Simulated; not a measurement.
# IAs4O6K, r2SCAN: a self-consistent calculation at fixed positions

Program: an electronic-structure code (development build), plane waves with its own PAW datasets. The cell is a slab in vacuum. It was generated, and needn't be a real material.

## Input

Lengths are in Å, energies in eV and positions fractional. Keys for the starting density, mixing and convergence are left out.

```yaml
crystal:
  lattice:
    - [5.430213, 0.0, 0.0]
    - [2.706419, 10.537044, 0.0]
    - [0.0, 0.0, 21.65044617]
  atoms:
    - { symbol: I, position: [0.924132, 0.98334, 0.42345851] }
    - { symbol: As, position: [0.376878, 0.071472, 0.50494788] }
    - { symbol: As, position: [0.9145, 0.012511, 0.57654149] }
    - { symbol: As, position: [0.567619, 0.737922, 0.42614435] }
    - { symbol: As, position: [0.107212, 0.668099, 0.49726367] }
    - { symbol: O, position: [0.092798, 0.13091, 0.57531446] }
    - { symbol: O, position: [0.316683, 0.246287, 0.47644477] }
    - { symbol: O, position: [0.590358, 0.145075, 0.57476827] }
    - { symbol: O, position: [0.83953, 0.609326, 0.44826678] }
    - { symbol: O, position: [0.18718, 0.519108, 0.54562028] }
    - { symbol: O, position: [0.372809, 0.610388, 0.46150321] }
    - { symbol: K, position: [0.757144, 0.384825, 0.51825622] }
kpoints:
  mp_grid: { grid: [4, 2, 1], shift: [0.0, 0.5, 0.0] }
magnetization:
  spin_polarized: false
scf:
  occupations: { method: fermi_dirac }
hamiltonian:
  pseudopotentials: { kind: paw }
  xc: r2scan
basis:
  ecutwfc: 500
efield:
  axis: 3
  dipole_correction: true
```

## Result

- Free energy: -31931.2333 eV per cell, -2660.9361 eV per atom (its zero depends on the PAW datasets)
- Energy extrapolated to zero smearing: -31931.1334 eV per cell
- Valence electrons: 122
- k-points at the start of the run: 4
- Spin: not polarised

Electrons near each atom are the smooth valence density's integral over a sphere (radii in Å: I 1.40, As 1.40, O 0.95, K 1.40). The spheres may overlap, only waves up to 11 Å⁻¹ are summed, and the values aren't ionic charges.

| Atom | Electrons |
|---|---|
| I 1 | 15.02 |
| As 2 | 13.80 |
| As 3 | 14.17 |
| As 4 | 13.95 |
| As 5 | 15.14 |
| O 6 | 5.60 |
| O 7 | 5.43 |
| O 8 | 5.48 |
| O 9 | 5.61 |
| O 10 | 5.49 |
| O 11 | 5.80 |
| K 12 | 7.77 |

Long-wave Fourier components of the smooth valence density, as the integral over the cell of the density times exp(-iG·r), in electrons:

| h k l | d, Å | Re | Im |
|---|---|---|---|
| 0 0 1 | 21.650 | -114 | -3.42 |
| 0 0 2 | 10.825 | 90.4 | 5.98 |
| 0 1 0 | 10.537 | 21.4 | 8.52 |
| 0 1 1 | 9.475 | -4.07 | -4.02 |
| 0 1 -1 | 9.475 | -31.4 | -11.3 |
| 0 1 2 | 7.551 | -16.1 | -1.22 |
| 0 1 -2 | 7.551 | 32.0 | 12.0 |
| 0 0 3 | 7.217 | -59.0 | -7.20 |
| 0 1 3 | 5.954 | 33.6 | 5.99 |
| 0 1 -3 | 5.954 | -24.3 | -10.5 |
| 0 0 4 | 5.413 | 27.0 | 7.13 |
| 0 2 0 | 5.269 | 16.1 | -37.9 |
| 1 0 0 | 5.260 | 12.0 | -1.35 |
| 1 1 0 | 5.257 | 7.08 | 11.1 |

This state isn't known to be the ground state.
